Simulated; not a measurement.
# ReTmO6Ba2, a composed functional: a self-consistent calculation at fixed positions

Program: an electronic-structure code (development build), plane waves with its own PAW datasets. The cell is strained, with displaced atoms. It was generated, and needn't be a real material.

## Input

Lengths are in Å, energies in eV and positions fractional. Keys for the starting density, mixing and convergence are left out.

```yaml
crystal:
  lattice:
    - [-0.070083, 4.197282, 4.068501]
    - [4.146053, -0.039814, 4.038231]
    - [4.211564, 4.232523, -0.105325]
  atoms:
    - { symbol: Re, position: [0.980939, 0.020724, 0.003005] }
    - { symbol: Tm, position: [0.505571, 0.508717, 0.48236] }
    - { symbol: O, position: [0.773668, 0.198841, 0.261975] }
    - { symbol: O, position: [0.179051, 0.725117, 0.253448] }
    - { symbol: O, position: [0.235076, 0.752136, 0.730231] }
    - { symbol: O, position: [0.713553, 0.307196, 0.757806] }
    - { symbol: O, position: [0.241347, 0.249081, 0.777214] }
    - { symbol: O, position: [0.804518, 0.71517, 0.24329] }
    - { symbol: Ba, position: [0.29672, 0.228994, 0.244458] }
    - { symbol: Ba, position: [0.747758, 0.725434, 0.78997] }
kpoints:
  mp_grid: { grid: [4, 4, 4], shift: [0.0, 0.5, 0.0] }
magnetization:
  spin_polarized: false
scf:
  occupations: { method: fermi_dirac }
  lower_state_search: standard
hamiltonian:
  pseudopotentials: { kind: paw }
  xc: { exchange: r2scan, correlation: pbe }
basis:
  ecutwfc: 500
```

## Result

- Free energy: -39147.8344 eV per cell, -3914.7834 eV per atom (its zero depends on the PAW datasets)
- Energy extrapolated to zero smearing: -39147.6526 eV per cell
- Valence electrons: 94
- k-points at the start of the run: 32
- Spin: not polarised

Electrons near each atom are the smooth valence density's integral over a sphere (radii in Å: Re 1.40, Tm 1.40, O 0.95, Ba 1.40). The spheres may overlap, only waves up to 11 Å⁻¹ are summed, and the values aren't ionic charges.

| Atom | Electrons |
|---|---|
| Re 1 | 14.00 |
| Tm 2 | 21.38 |
| O 3 | 5.80 |
| O 4 | 5.73 |
| O 5 | 5.70 |
| O 6 | 5.73 |
| O 7 | 5.72 |
| O 8 | 5.77 |
| Ba 9 | 7.38 |
| Ba 10 | 7.38 |

Long-wave Fourier components of the smooth valence density, as its integral over the cell times exp(-iG·r), in electrons:

| h k l | d, Å | Re | Im |
|---|---|---|---|
| 0 0 1 | 4.911 | -5.79 | -2.57 |
| 1 0 0 | 4.856 | -5.31 | 2.28 |
| 0 1 0 | 4.808 | -10.3 | 0.10 |
| 1 1 1 | 4.747 | -4.44 | 0.12 |
| 1 0 1 | 4.234 | 28.8 | -0.14 |
| 0 1 1 | 4.212 | 27.9 | -3.70 |
| 1 1 0 | 4.104 | 27.5 | 2.18 |
| 1 0 -1 | 2.989 | 20.6 | 3.08 |
| 1 -1 0 | 2.989 | 21.5 | -4.05 |
| 1 1 2 | 2.984 | 21.8 | -4.10 |
| 0 1 -1 | 2.974 | 20.8 | -1.73 |
| 2 1 1 | 2.921 | 22.8 | -1.94 |
| 1 2 1 | 2.893 | 19.3 | -3.62 |
| 1 0 2 | 2.564 | -11.3 | -2.34 |

This state isn't known to be the ground state.
